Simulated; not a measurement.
# Co3Ta, a composed functional: a self-consistent calculation at fixed positions

Program: an electronic-structure code (development build), plane waves with its own PAW datasets. The cell matches entry 1525075 of the Crystallography Open Database, at 0.980 times its volume per atom.

## Input

Lengths are in Å, energies in eV and positions fractional. Keys for the starting density, mixing and convergence are left out.

```yaml
crystal:
  lattice:
    - [3.645799, 0.0, 0.0]
    - [0.0, 3.645799, 0.0]
    - [0.0, 0.0, 3.645799]
  atoms:
    - { symbol: Co, position: [0.0, 0.5, 0.5], spin: 3.0 }
    - { symbol: Co, position: [0.5, 0.0, 0.5], spin: -3.0 }
    - { symbol: Co, position: [0.5, 0.5, 0.0], spin: 3.0 }
    - { symbol: Ta, position: [0.0, 0.0, 0.0] }
kpoints:
  mp_grid: { grid: [5, 5, 5], shift: [0, 0, 0] }
magnetization:
  spin_polarized: true
scf:
  occupations: { method: fermi_dirac }
hamiltonian:
  pseudopotentials: { kind: paw }
  xc:
    exchange: pbe
    correlation: pbe
    exx: { coeff: 0.283, omega: 0.186 }
basis:
  ecutwfc: 420
```

## Result

- Free energy: -25304.5893 eV per cell, -6326.1473 eV per atom (its zero depends on the PAW datasets)
- Energy extrapolated to zero smearing: -25304.5672 eV per cell
- Valence electrons: 64
- k-points at the start of the run: 18
- Spin: collinear
- Total spin moment of the cell: about 1.3 μB

Electrons near each atom are the smooth valence density's integral over a sphere (radii in Å: Co 1.39, Ta 1.40). The spheres may overlap, only waves up to 11 Å⁻¹ are summed, and the values aren't ionic charges. The spin moments are the program's own, from other spheres that don't overlap.

| Atom | Electrons | Spin moment, μB |
|---|---|---|
| Co 1 | 17.13 | 1.86 |
| Co 2 | 17.10 | -1.99 |
| Co 3 | 17.12 | 1.92 |
| Ta 4 | 11.66 | -0.20 |

Long-wave Fourier components of the smooth valence density, as its integral over the cell times exp(-iG·r), in electrons:

| h k l | d, Å | Re | Im |
|---|---|---|---|
| 0 0 1 | 3.646 | -5.78 | 0.00 |
| 0 1 0 | 3.646 | -5.75 | 0.00 |
| 1 0 0 | 3.646 | -5.77 | 0.00 |
| 0 1 1 | 2.578 | -6.18 | 0.00 |
| 0 1 -1 | 2.578 | -6.18 | 0.00 |
| 1 0 1 | 2.578 | -6.25 | 0.00 |
| 1 0 -1 | 2.578 | -6.25 | 0.00 |
| 1 1 0 | 2.578 | -6.18 | 0.00 |
| 1 -1 0 | 2.578 | -6.18 | 0.00 |
| 1 1 1 | 2.105 | 33.6 | 0.00 |
| 1 1 -1 | 2.105 | 33.6 | 0.00 |
| 1 -1 1 | 2.105 | 33.6 | 0.00 |
| 1 -1 -1 | 2.105 | 33.6 | 0.00 |
| 0 0 2 | 1.823 | 29.0 | 0.00 |

This state isn't known to be the ground state.
